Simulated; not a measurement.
# S8In4Hg2, r2SCAN: a self-consistent calculation at fixed positions

Program: an electronic-structure code (development build), plane waves with its own PAW datasets. The cell is a known structure type with other elements put in, at an estimated volume. It was generated, and needn't be a real material.

## Input

Lengths are in Å, energies in eV and positions fractional. Keys for the starting density, mixing and convergence are left out.

```yaml
crystal:
  lattice:
    - [0.0, 5.464181, 5.464181]
    - [5.464181, 0.0, 5.464181]
    - [5.464181, 5.464181, 0.0]
  atoms:
    - { symbol: S, position: [0.378, 0.378, 0.378] }
    - { symbol: S, position: [0.384, 0.872, 0.872] }
    - { symbol: S, position: [0.378, 0.378, 0.866] }
    - { symbol: S, position: [0.872, 0.384, 0.872] }
    - { symbol: S, position: [0.866, 0.378, 0.378] }
    - { symbol: S, position: [0.872, 0.872, 0.872] }
    - { symbol: S, position: [0.378, 0.866, 0.378] }
    - { symbol: S, position: [0.872, 0.872, 0.384] }
    - { symbol: In, position: [0.625, 0.625, 0.625] }
    - { symbol: In, position: [0.125, 0.625, 0.625] }
    - { symbol: In, position: [0.625, 0.625, 0.125] }
    - { symbol: In, position: [0.625, 0.125, 0.625] }
    - { symbol: Hg, position: [0.0, 0.0, 0.0] }
    - { symbol: Hg, position: [0.25, 0.25, 0.25] }
kpoints:
  mp_grid: { grid: [3, 3, 3], shift: [0.0, 0.0, 0.0] }
magnetization:
  spin_polarized: false
scf:
  occupations: { method: methfessel_paxton, width: 0.0157 }
  lower_state_search: "off"
hamiltonian:
  pseudopotentials: { kind: paw }
  xc: r2scan
basis:
  ecutwfc: 500
```

## Result

- Free energy: -57357.3270 eV per cell, -4096.9519 eV per atom (its zero depends on the PAW datasets)
- Energy extrapolated to zero smearing: -57357.3270 eV per cell
- Valence electrons: 140
- k-points at the start of the run: 4
- Spin: not polarised

Electrons near each atom are the smooth valence density's integral over a sphere (radii in Å: S 1.32, In 1.40, Hg 1.40). The spheres may overlap, only waves up to 11 Å⁻¹ are summed, and the values aren't ionic charges.

| Atom | Electrons |
|---|---|
| S 1 | 5.36 |
| S 2 | 5.36 |
| S 3 | 5.36 |
| S 4 | 5.36 |
| S 5 | 5.36 |
| S 6 | 5.36 |
| S 7 | 5.36 |
| S 8 | 5.36 |
| In 9 | 11.27 |
| In 10 | 11.27 |
| In 11 | 11.27 |
| In 12 | 11.27 |
| Hg 13 | 18.76 |
| Hg 14 | 18.76 |

Long-wave Fourier components of the smooth valence density, as its integral over the cell times exp(-iG·r), in electrons:

| h k l | d, Å | Re | Im |
|---|---|---|---|
| 0 0 1 | 6.309 | 1.17 | -1.17 |
| 0 1 0 | 6.309 | 1.17 | -1.17 |
| 1 0 0 | 6.309 | 1.17 | -1.17 |
| 1 1 1 | 6.309 | 1.17 | 1.17 |
| 0 1 -1 | 3.864 | 29.4 | 0.00 |
| 1 0 -1 | 3.864 | 29.4 | 0.00 |
| 1 1 2 | 3.864 | 29.4 | 0.00 |
| 1 2 1 | 3.864 | 29.4 | 0.00 |
| 1 -1 0 | 3.864 | 29.4 | 0.00 |
| 2 1 1 | 3.864 | 29.4 | 0.00 |
| 0 1 2 | 3.295 | 24.7 | 24.7 |
| 0 2 1 | 3.295 | 24.7 | 24.7 |
| 1 0 2 | 3.295 | 24.7 | 24.7 |
| 1 1 -1 | 3.295 | 24.7 | -24.7 |

This state isn't known to be the ground state.
